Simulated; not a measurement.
# Sr2MoFeO6, a composed functional: a self-consistent calculation at fixed positions

Program: an electronic-structure code (development build), plane waves with its own PAW datasets. The cell matches entry 1526639 of the Crystallography Open Database, at 0.984 times its volume per atom.

## Input

Lengths are in Å, energies in eV and positions fractional. Keys for the starting density, mixing and convergence are left out.

```yaml
crystal:
  lattice:
    - [0.0, 5.543769, 0.0]
    - [5.543769, 0.0, 0.0]
    - [2.771885, 2.771885, -3.933182]
  atoms:
    - { symbol: Sr, position: [0.75, 0.25, 0.5] }
    - { symbol: Sr, position: [0.25, 0.75, 0.5] }
    - { symbol: Mo, position: [0.5, 0.5, 0.0] }
    - { symbol: Fe, position: [0.0, 0.0, 0.0] }
    - { symbol: O, position: [0.235, 0.235, 0.53] }
    - { symbol: O, position: [0.765, 0.765, 0.47] }
    - { symbol: O, position: [0.248, 0.248, 0.0] }
    - { symbol: O, position: [0.248, 0.752, 0.0] }
    - { symbol: O, position: [0.752, 0.752, 0.0] }
    - { symbol: O, position: [0.752, 0.248, 0.0] }
kpoints:
  mp_grid: { grid: [4, 4, 5], shift: [0.0, 0.0, 0.5] }
magnetization:
  spin_polarized: false
scf:
  occupations: { method: fermi_dirac }
  lower_state_search: "off"
hamiltonian:
  pseudopotentials: { kind: paw }
  xc:
    exchange: { pbe: { weight: 1.0, kappa: 0.579, mu: 0.212 } }
    correlation: pbesol
basis:
  ecutwfc: 420
```

## Result

- Free energy: -19928.0413 eV per cell, -1992.8041 eV per atom (its zero depends on the PAW datasets)
- Energy extrapolated to zero smearing: -19927.9989 eV per cell
- Valence electrons: 86
- k-points at the start of the run: 27
- Spin: not polarised

Electrons near each atom are the smooth valence density's integral over a sphere (radii in Å: Sr 1.40, Mo 1.40, Fe 1.40, O 0.95). The spheres may overlap, only waves up to 11 Å⁻¹ are summed, and the values aren't ionic charges.

| Atom | Electrons |
|---|---|
| Sr 1 | 8.04 |
| Sr 2 | 8.04 |
| Mo 3 | 13.15 |
| Fe 4 | 16.99 |
| O 5 | 5.70 |
| O 6 | 5.70 |
| O 7 | 5.70 |
| O 8 | 5.70 |
| O 9 | 5.70 |
| O 10 | 5.70 |

Long-wave Fourier components of the smooth valence density, as its integral over the cell times exp(-iG·r), in electrons:

| h k l | d, Å | Re | Im |
|---|---|---|---|
| 0 1 1 | 4.532 | 4.46 | 0.00 |
| 1 0 1 | 4.532 | 4.46 | 0.00 |
| 0 1 0 | 4.532 | 4.46 | 0.00 |
| 1 0 0 | 4.532 | 4.46 | 0.00 |
| 0 0 1 | 3.933 | 20.5 | 0.00 |
| 1 -1 0 | 3.920 | 20.3 | 0.00 |
| 1 1 1 | 3.920 | 20.3 | 0.00 |
| 1 1 2 | 2.776 | 17.7 | 0.00 |
| 1 -1 1 | 2.776 | 17.7 | 0.00 |
| 1 -1 -1 | 2.776 | 17.7 | 0.00 |
| 1 1 0 | 2.776 | 17.7 | 0.00 |
| 0 2 1 | 2.772 | 17.6 | 0.00 |
| 2 0 1 | 2.772 | 17.6 | 0.00 |
| 1 0 2 | 2.370 | 2.14 | 0.00 |

This state isn't known to be the ground state.
